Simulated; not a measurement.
# AuCs, r2SCAN: a self-consistent calculation at fixed positions

Program: an electronic-structure code (development build), plane waves with its own PAW datasets. The cell is a known structure type with other elements put in, then strained and with its atoms displaced. It was generated, and needn't be a real material.

## Input

Lengths are in Å, energies in eV and positions fractional. Keys for the starting density, mixing and convergence are left out.

```yaml
crystal:
  lattice:
    - [4.156816, -0.139493, 0.020663]
    - [-0.139493, 4.170893, -0.097145]
    - [0.020663, -0.097145, 4.078474]
  atoms:
    - { symbol: Au, position: [0.932799, 0.004639, 0.945631] }
    - { symbol: Cs, position: [0.517069, 0.458464, 0.513587] }
kpoints:
  mp_grid: { grid: [4, 4, 5], shift: [0.5, 0.5, 0.0] }
magnetization:
  spin_polarized: false
scf:
  occupations: { method: fermi_dirac, width: 0.1429 }
  lower_state_search: "off"
hamiltonian:
  pseudopotentials: { kind: paw }
  xc: r2scan
basis:
  ecutwfc: 500
```

## Result

- Free energy: -18849.9415 eV per cell, -9424.9707 eV per atom (its zero depends on the PAW datasets)
- Energy extrapolated to zero smearing: -18849.9414 eV per cell
- Valence electrons: 28
- k-points at the start of the run: 40
- Spin: not polarised

Electrons near each atom are the smooth valence density's integral over a sphere (radii in Å: Au 1.40, Cs 1.40). The spheres may overlap, only waves up to 11 Å⁻¹ are summed, and the values aren't ionic charges.

| Atom | Electrons |
|---|---|
| Au 1 | 17.84 |
| Cs 2 | 6.71 |

Long-wave Fourier components of the smooth valence density, as its integral over the cell times exp(-iG·r), in electrons:

| h k l | d, Å | Re | Im |
|---|---|---|---|
| 0 1 0 | 4.160 | 10.1 | -1.69 |
| 1 0 0 | 4.150 | 8.64 | 6.56 |
| 0 0 1 | 4.075 | 9.04 | 5.30 |
| 1 -1 0 | 3.041 | 13.6 | 4.13 |
| 0 1 -1 | 2.982 | 13.7 | -3.27 |
| 1 0 1 | 2.919 | 11.1 | 7.44 |
| 1 0 -1 | 2.896 | 14.2 | 0.86 |
| 0 1 1 | 2.846 | 13.3 | 3.92 |
| 1 1 0 | 2.845 | 13.0 | 4.72 |
| 1 -1 1 | 2.485 | 5.10 | 7.70 |
| 1 -1 -1 | 2.392 | 7.62 | 1.47 |
| 1 1 -1 | 2.362 | 7.57 | 0.10 |
| 1 1 1 | 2.304 | 5.10 | 5.79 |
| 0 2 0 | 2.080 | 8.22 | -0.06 |

This state isn't known to be the ground state.
